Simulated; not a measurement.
# Co10Th2, r2SCAN: a self-consistent calculation at fixed positions

Program: an electronic-structure code (development build), plane waves with its own PAW datasets. The cell is strained, with displaced atoms. It was generated, and needn't be a real material.

## Input

Lengths are in Å, energies in eV and positions fractional. Keys for the starting density, mixing and convergence are left out.

```yaml
crystal:
  lattice:
    - [2.565894, 4.385031, 0.02657]
    - [-2.538098, 4.368983, 0.049194]
    - [-0.03622, 0.070028, 7.899278]
  atoms:
    - { symbol: Co, position: [0.514303, 0.50759, 0.259388] }
    - { symbol: Co, position: [0.499838, 0.511786, 0.765841] }
    - { symbol: Co, position: [0.508799, 0.980122, 0.284754] }
    - { symbol: Co, position: [0.505353, 0.008945, 0.756367] }
    - { symbol: Co, position: [0.991741, 0.491681, 0.244122] }
    - { symbol: Co, position: [0.010943, 0.511103, 0.760594] }
    - { symbol: Co, position: [0.335296, 0.334527, 0.994665] }
    - { symbol: Co, position: [0.338559, 0.327731, 0.523029] }
    - { symbol: Co, position: [0.633654, 0.669676, 0.001987] }
    - { symbol: Co, position: [0.670403, 0.642822, 0.497478] }
    - { symbol: Th, position: [0.004228, 0.009299, 0.998769] }
    - { symbol: Th, position: [0.976019, 0.005362, 0.496508] }
kpoints:
  mp_grid: { grid: [4, 4, 3], shift: [0.5, 0.0, 0.0] }
magnetization:
  spin_polarized: false
scf:
  occupations: { method: gaussian, width: 0.0438 }
  lower_state_search: "off"
hamiltonian:
  pseudopotentials: { kind: paw }
  xc: r2scan
basis:
  ecutwfc: 500
```

## Result

- Free energy: -77800.7570 eV per cell, -6483.3964 eV per atom (its zero depends on the PAW datasets)
- Energy extrapolated to zero smearing: -77800.7463 eV per cell
- Valence electrons: 194
- k-points at the start of the run: 24
- Spin: not polarised

Electrons near each atom are the smooth valence density's integral over a sphere (radii in Å: Co 1.39, Th 1.40). The spheres may overlap, only waves up to 11 Å⁻¹ are summed, and the values aren't ionic charges.

| Atom | Electrons |
|---|---|
| Co 1 | 16.91 |
| Co 2 | 16.99 |
| Co 3 | 16.91 |
| Co 4 | 16.94 |
| Co 5 | 16.81 |
| Co 6 | 16.91 |
| Co 7 | 16.94 |
| Co 8 | 16.92 |
| Co 9 | 16.97 |
| Co 10 | 17.04 |
| Th 11 | 8.61 |
| Th 12 | 8.62 |

Long-wave Fourier components of the smooth valence density, as its integral over the cell times exp(-iG·r), in electrons:

| h k l | d, Å | Re | Im |
|---|---|---|---|
| 0 0 1 | 7.898 | -0.37 | 2.57 |
| 1 0 0 | 4.421 | -47.8 | 1.96 |
| 0 1 0 | 4.397 | -46.3 | 1.10 |
| 1 1 0 | 4.376 | -40.6 | -3.91 |
| 0 0 2 | 3.949 | -14.9 | 9.84 |
| 0 1 1 | 3.869 | -0.17 | 0.51 |
| 1 0 1 | 3.860 | 6.71 | -5.03 |
| 1 1 1 | 3.857 | -6.43 | -2.25 |
| 1 0 -1 | 3.856 | -4.80 | -1.92 |
| 0 1 -1 | 3.815 | -6.04 | 1.57 |
| 1 1 -1 | 3.800 | 11.7 | 0.47 |
| 0 1 2 | 2.963 | 3.87 | -0.46 |
| 1 1 2 | 2.958 | 13.0 | -1.61 |
| 1 0 2 | 2.947 | 1.02 | -9.95 |

This state isn't known to be the ground state.
